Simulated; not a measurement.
# Sb6Be3, r2SCAN0: a self-consistent calculation at fixed positions

Program: an electronic-structure code (development build), plane waves with its own PAW datasets. The cell is a known structure type with other elements put in, at an estimated volume. It was generated, and needn't be a real material.

## Input

Lengths are in Å, energies in eV and positions fractional. Keys for the starting density, mixing and convergence are left out.

```yaml
crystal:
  lattice:
    - [3.061495, 5.302658, 0.0]
    - [-3.061495, 5.302658, 0.0]
    - [0.0, 0.0, 6.70247]
  atoms:
    - { symbol: Sb, position: [0.4164, 0.8507, 0.21312] }
    - { symbol: Sb, position: [0.7329, 0.4164, 0.54645] }
    - { symbol: Sb, position: [0.8507, 0.7329, 0.87979] }
    - { symbol: Sb, position: [0.2671, 0.1493, 0.78688] }
    - { symbol: Sb, position: [0.1493, 0.5836, 0.45355] }
    - { symbol: Sb, position: [0.5836, 0.2671, 0.12021] }
    - { symbol: Be, position: [0.47, 0.53, 0.3333] }
    - { symbol: Be, position: [0.0, 0.47, 0.66663] }
    - { symbol: Be, position: [0.53, 0.0, 0.99997] }
kpoints:
  mp_grid: { grid: [2, 2, 2], shift: [0, 0, 0] }
magnetization:
  spin_polarized: false
scf:
  occupations: { method: fermi_dirac }
hamiltonian:
  pseudopotentials: { kind: paw }
  xc: r2scan0
basis:
  ecutwfc: 500
```

## Result

The hybrid ran on the mesh above. Its free energy and density were then corrected to a 4×4×3 mesh, by adding the change that an r2SCAN run showed between the two meshes.

- Free energy: -39258.5882 eV per cell, -4362.0654 eV per atom (its zero depends on the PAW datasets)
- Valence electrons: 96
- k-points at the start of the run: 4
- Spin: not polarised

Electrons near each atom are the smooth valence density's integral over a sphere (radii in Å: Sb 1.40, Be 1.31). The spheres may overlap, only waves up to 11 Å⁻¹ are summed, and the values aren't ionic charges.

| Atom | Electrons |
|---|---|
| Sb 1 | 13.37 |
| Sb 2 | 13.37 |
| Sb 3 | 13.37 |
| Sb 4 | 13.37 |
| Sb 5 | 13.37 |
| Sb 6 | 13.37 |
| Be 7 | 3.93 |
| Be 8 | 3.93 |
| Be 9 | 3.92 |

Long-wave Fourier components of the smooth valence density, as its integral over the cell times exp(-iG·r), in electrons:

| h k l | d, Å | Re | Im |
|---|---|---|---|
| 1 0 0 | 5.303 | -10.7 | 0.00 |
| 0 1 0 | 5.303 | -10.7 | 0.00 |
| 1 1 0 | 5.303 | -10.7 | 0.00 |
| 1 0 1 | 4.159 | -13.9 | 24.1 |
| 1 0 -1 | 4.159 | -8.05 | -13.9 |
| 0 1 1 | 4.159 | 27.8 | 0.00 |
| 0 1 -1 | 4.159 | 16.1 | 0.00 |
| 1 1 1 | 4.159 | -8.05 | -13.9 |
| 1 1 -1 | 4.159 | -13.9 | 24.1 |
| 1 -1 0 | 3.062 | -11.3 | -20.8 |
| 2 1 0 | 3.062 | -11.3 | 20.8 |
| 1 2 0 | 3.062 | -11.3 | -20.8 |
| 0 1 2 | 2.833 | -35.4 | 0.00 |
| 0 1 -2 | 2.833 | -4.27 | 0.00 |

This state isn't known to be the ground state.
